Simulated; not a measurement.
# Zn2SiCuS4, r2SCAN: a self-consistent calculation at fixed positions

Program: an electronic-structure code (development build), plane waves with its own PAW datasets. The cell is a known structure type with other elements put in, at an estimated volume. It was generated, and needn't be a real material.

## Input

Lengths are in Å, energies in eV and positions fractional. Keys for the starting density, mixing and convergence are left out.

```yaml
crystal:
  lattice:
    - [0.0, 5.365451, 0.0]
    - [5.365451, 0.0, 0.0]
    - [2.682725, 2.682725, -5.296464]
  atoms:
    - { symbol: Zn, position: [0.75, 0.25, 0.5] }
    - { symbol: Zn, position: [0.25, 0.75, 0.5] }
    - { symbol: Si, position: [0.0, 0.0, 0.0] }
    - { symbol: Cu, position: [0.5, 0.5, 0.0] }
    - { symbol: S, position: [0.62745, 0.62745, 0.25288] }
    - { symbol: S, position: [0.37255, 0.88033, 0.74712] }
    - { symbol: S, position: [0.11967, 0.11967, 0.25288] }
    - { symbol: S, position: [0.88033, 0.37255, 0.74712] }
kpoints:
  mp_grid: { grid: [4, 4, 4], shift: [0.0, 0.0, 0.0] }
magnetization:
  spin_polarized: false
scf:
  occupations: { method: fermi_dirac }
  lower_state_search: "off"
hamiltonian:
  pseudopotentials: { kind: paw }
  xc: r2scan
basis:
  ecutwfc: 500
```

## Result

- Free energy: -17549.1875 eV per cell, -2193.6484 eV per atom (its zero depends on the PAW datasets)
- Energy extrapolated to zero smearing: -17549.1313 eV per cell
- Valence electrons: 71
- k-points at the start of the run: 13
- Spin: not polarised

Electrons near each atom are the smooth valence density's integral over a sphere (radii in Å: Zn 1.40, Si 1.40, Cu 1.40, S 1.32). The spheres may overlap, only waves up to 11 Å⁻¹ are summed, and the values aren't ionic charges.

| Atom | Electrons |
|---|---|
| Zn 1 | 11.55 |
| Zn 2 | 11.55 |
| Si 3 | 3.43 |
| Cu 4 | 18.67 |
| S 5 | 5.49 |
| S 6 | 5.49 |
| S 7 | 5.49 |
| S 8 | 5.49 |

Long-wave Fourier components of the smooth valence density, as its integral over the cell times exp(-iG·r), in electrons:

| h k l | d, Å | Re | Im |
|---|---|---|---|
| 0 0 1 | 5.296 | -1.42 | 0.00 |
| 0 1 1 | 4.787 | -14.4 | 0.00 |
| 1 0 1 | 4.787 | -14.4 | 0.00 |
| 0 1 0 | 4.787 | -14.4 | 0.00 |
| 1 0 0 | 4.787 | -14.4 | 0.00 |
| 1 1 1 | 3.794 | -1.12 | 0.00 |
| 1 -1 0 | 3.794 | -1.12 | 0.00 |
| 1 1 0 | 3.084 | 32.9 | -11.1 |
| 1 1 2 | 3.084 | 32.9 | 11.1 |
| 1 -1 1 | 3.084 | 32.9 | -11.1 |
| 1 -1 -1 | 3.084 | 32.9 | 11.1 |
| 0 1 2 | 2.950 | -13.8 | 0.00 |
| 0 1 -1 | 2.950 | -13.8 | 0.00 |
| 1 0 2 | 2.950 | -13.8 | 0.00 |

This state isn't known to be the ground state.
